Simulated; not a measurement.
# B2Y5N6, revPBE: a self-consistent calculation at fixed positions

Program: an electronic-structure code (development build), plane waves with its own PAW datasets. The cell is a known structure type with other elements put in, then strained and with its atoms displaced. It was generated, and needn't be a real material.

## Input

Lengths are in Å, energies in eV and positions fractional. Keys for the starting density, mixing and convergence are left out.

```yaml
crystal:
  lattice:
    - [-0.000454, 3.663044, -3.9e-05]
    - [6.269059, -1.832298, 0.002894]
    - [2.496485, -0.000217, -8.684765]
  atoms:
    - { symbol: B, position: [0.948862, 0.897082, 0.586669] }
    - { symbol: B, position: [0.065842, 0.098562, 0.418843] }
    - { symbol: "Y", position: [0.388798, 0.749528, 0.374606] }
    - { symbol: "Y", position: [0.632636, 0.256076, 0.626276] }
    - { symbol: "Y", position: [0.302961, 0.616527, 0.811766] }
    - { symbol: "Y", position: [0.700583, 0.379756, 0.177622] }
    - { symbol: "N", position: [0.020185, 0.049688, 0.258933] }
    - { symbol: "N", position: [0.968909, 0.945991, 0.740965] }
    - { symbol: "N", position: [0.361673, 0.691256, 0.080653] }
    - { symbol: "N", position: [0.647462, 0.312797, 0.918472] }
    - { symbol: "Y", position: [0.011494, 0.005909, 0.997004] }
    - { symbol: "N", position: [0.166063, 0.34819, 0.408371] }
    - { symbol: "N", position: [0.819735, 0.649813, 0.590884] }
kpoints:
  mp_grid: { grid: [5, 3, 2], shift: [0.0, 0.0, 0.5] }
magnetization:
  spin_polarized: false
scf:
  occupations: { method: fermi_dirac }
  lower_state_search: "off"
hamiltonian:
  pseudopotentials: { kind: paw }
  xc: revpbe
basis:
  ecutwfc: 420
```

## Result

- Free energy: -21908.5243 eV per cell, -1685.2711 eV per atom (its zero depends on the PAW datasets)
- Energy extrapolated to zero smearing: -21908.5049 eV per cell
- Valence electrons: 91
- k-points at the start of the run: 15
- Spin: not polarised

Electrons near each atom are the smooth valence density's integral over a sphere (radii in Å: B 1.15, Y 1.40, N 1.02). The spheres may overlap, only waves up to 11 Å⁻¹ are summed, and the values aren't ionic charges.

| Atom | Electrons |
|---|---|
| B 1 | 3.81 |
| B 2 | 3.68 |
| Y 3 | 8.77 |
| Y 4 | 8.78 |
| Y 5 | 8.75 |
| Y 6 | 8.74 |
| N 7 | 4.90 |
| N 8 | 4.94 |
| N 9 | 4.63 |
| N 10 | 4.67 |
| Y 11 | 8.78 |
| N 12 | 4.90 |
| N 13 | 4.93 |

Long-wave Fourier components of the smooth valence density, as its integral over the cell times exp(-iG·r), in electrons:

| h k l | d, Å | Re | Im |
|---|---|---|---|
| 0 0 1 | 8.686 | -0.79 | 0.57 |
| 0 1 0 | 6.026 | -0.67 | -0.27 |
| 0 1 1 | 5.749 | -1.23 | -1.13 |
| 0 1 -1 | 4.413 | 3.62 | -0.22 |
| 0 0 2 | 4.343 | -0.80 | -0.42 |
| 0 1 2 | 4.100 | -2.09 | 0.14 |
| 1 -1 0 | 3.505 | 3.31 | 0.48 |
| 1 0 0 | 3.505 | 2.92 | 0.63 |
| 1 -1 -1 | 3.345 | -4.67 | -0.76 |
| 1 0 1 | 3.344 | -3.76 | -0.12 |
| 1 -1 1 | 3.163 | 5.13 | -0.58 |
| 1 0 -1 | 3.163 | 4.05 | -0.58 |
| 0 1 -2 | 3.137 | 5.92 | -1.14 |
| 0 2 1 | 3.126 | 14.9 | 0.09 |

This state isn't known to be the ground state.
